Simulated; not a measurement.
# Rb4Se4Li2, a composed functional: a self-consistent calculation at fixed positions

Program: an electronic-structure code (development build), plane waves with its own PAW datasets. The cell is a known structure type with other elements put in, at an estimated volume. It was generated, and needn't be a real material.

## Input

Lengths are in Å, energies in eV and positions fractional. Keys for the starting density, mixing and convergence are left out.

```yaml
crystal:
  lattice:
    - [0.0, 0.0, 6.589824]
    - [7.369697, 0.0, 0.0]
    - [3.684849, 6.872002, -3.294912]
  atoms:
    - { symbol: Rb, position: [0.14753, 0.19177, 0.29506] }
    - { symbol: Rb, position: [0.85247, 0.80823, 0.70494] }
    - { symbol: Rb, position: [0.35247, 0.48683, 0.70494] }
    - { symbol: Rb, position: [0.64753, 0.51317, 0.29506] }
    - { symbol: Se, position: [0.89752, 0.29268, 0.79504] }
    - { symbol: Se, position: [0.10248, 0.70732, 0.20496] }
    - { symbol: Se, position: [0.60248, 0.08772, 0.20496] }
    - { symbol: Se, position: [0.39752, 0.91228, 0.79504] }
    - { symbol: Li, position: [0.25, 0.0, 0.0] }
    - { symbol: Li, position: [0.75, 0.0, 0.0] }
kpoints:
  mp_grid: { grid: [2, 2, 2], shift: [0, 0, 0] }
magnetization:
  spin_polarized: false
scf:
  occupations: { method: fermi_dirac, width: 0.03 }
hamiltonian:
  pseudopotentials: { kind: paw }
  xc:
    exchange: hjs_pbesol
    correlation: pbesol
    exx: { coeff: 0.293, omega: 0.214 }
basis:
  ecutwfc: 420
```

## Result

The hybrid ran on the mesh above. Its free energy and density were then corrected to a 3×3×3 mesh, by adding the change that a PBEsol run showed between the two meshes.

- Free energy: -35125.1943 eV per cell, -3512.5194 eV per atom (its zero depends on the PAW datasets)
- Valence electrons: 106
- k-points at the start of the run: 5
- Spin: not polarised

Electrons near each atom are the smooth valence density's integral over a sphere (radii in Å: Rb 1.40, Se 1.40, Li 1.40). The spheres may overlap, only waves up to 11 Å⁻¹ are summed, and the values aren't ionic charges.

| Atom | Electrons |
|---|---|
| Rb 1 | 7.45 |
| Rb 2 | 7.45 |
| Rb 3 | 7.45 |
| Rb 4 | 7.45 |
| Se 5 | 14.91 |
| Se 6 | 14.91 |
| Se 7 | 14.91 |
| Se 8 | 14.91 |
| Li 9 | 2.80 |
| Li 10 | 2.80 |

Long-wave Fourier components of the smooth valence density, as its integral over the cell times exp(-iG·r), in electrons:

| h k l | d, Å | Re | Im |
|---|---|---|---|
| 0 0 1 | 6.872 | 13.6 | 0.00 |
| 0 1 0 | 6.495 | 13.1 | 0.00 |
| 0 1 1 | 6.495 | 13.1 | 0.00 |
| 1 1 1 | 3.996 | 27.6 | 0.00 |
| 1 1 -1 | 3.996 | -27.6 | 0.00 |
| 1 -1 0 | 3.996 | -27.6 | 0.00 |
| 1 -1 -2 | 3.996 | 27.6 | 0.00 |
| 0 1 -1 | 3.891 | 8.51 | 0.00 |
| 0 1 2 | 3.891 | 8.51 | 0.00 |
| 0 2 1 | 3.685 | -41.0 | 0.00 |
| 0 0 2 | 3.436 | -52.5 | 0.00 |
| 2 0 -1 | 3.295 | 61.2 | 0.00 |
| 0 2 0 | 3.247 | -3.24 | 0.00 |
| 0 2 2 | 3.247 | -3.24 | 0.00 |

This state isn't known to be the ground state.
